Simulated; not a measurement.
# NaP2In2, PBE: a self-consistent calculation at fixed positions

Program: an electronic-structure code (development build), plane waves with its own PAW datasets. The cell is a known structure type with other elements put in, then strained and with its atoms displaced. It was generated, and needn't be a real material.

## Input

Lengths are in Å, energies in eV and positions fractional. Keys for the starting density, mixing and convergence are left out.

```yaml
crystal:
  lattice:
    - [0.035181, 4.005863, 0.037409]
    - [4.024601, 0.035181, -0.070009]
    - [2.145103, 1.958958, -6.644153]
  atoms:
    - { symbol: Na, position: [0.016253, 0.99287, 0.011551] }
    - { symbol: P, position: [0.356576, 0.352528, 0.277297] }
    - { symbol: P, position: [0.622091, 0.649817, 0.727746] }
    - { symbol: In, position: [0.727017, 0.255046, 0.498104] }
    - { symbol: In, position: [0.238411, 0.771631, 0.498248] }
kpoints:
  mp_grid: { grid: [5, 5, 3], shift: [0.5, 0.0, 0.0] }
magnetization:
  spin_polarized: false
scf:
  occupations: { method: cold, width: 0.0126 }
  lower_state_search: "off"
hamiltonian:
  pseudopotentials: { kind: paw }
  xc: pbe
basis:
  ecutwfc: 420
```

## Result

- Free energy: -14191.3907 eV per cell, -2838.2781 eV per atom (its zero depends on the PAW datasets)
- Energy extrapolated to zero smearing: -14191.3908 eV per cell
- Valence electrons: 45
- k-points at the start of the run: 38
- Spin: not polarised

Electrons near each atom are the smooth valence density's integral over a sphere (radii in Å: Na 1.40, P 1.39, In 1.40). The spheres may overlap, only waves up to 11 Å⁻¹ are summed, and the values aren't ionic charges.

| Atom | Electrons |
|---|---|
| Na 1 | 8.17 |
| P 2 | 4.76 |
| P 3 | 4.66 |
| In 4 | 11.92 |
| In 5 | 11.94 |

Long-wave Fourier components of the smooth valence density, as its integral over the cell times exp(-iG·r), in electrons:

| h k l | d, Å | Re | Im |
|---|---|---|---|
| 0 0 1 | 6.624 | -15.8 | -0.84 |
| 0 1 1 | 3.887 | 2.35 | -0.04 |
| 1 0 0 | 3.854 | 2.79 | -1.07 |
| 1 0 1 | 3.813 | 4.27 | -1.36 |
| 0 1 0 | 3.812 | 4.86 | 0.27 |
| 0 0 2 | 3.312 | 19.0 | -0.48 |
| 0 1 2 | 3.027 | 10.5 | -0.83 |
| 1 0 -1 | 2.995 | 10.2 | 0.11 |
| 1 0 2 | 2.939 | 8.88 | -1.57 |
| 0 1 -1 | 2.923 | 8.80 | 0.87 |
| 1 1 1 | 2.864 | -4.73 | -1.22 |
| 1 -1 0 | 2.813 | -4.55 | -3.45 |
| 1 1 2 | 2.640 | 19.1 | -0.65 |
| 1 -1 -1 | 2.625 | 19.2 | 1.92 |

This state isn't known to be the ground state.
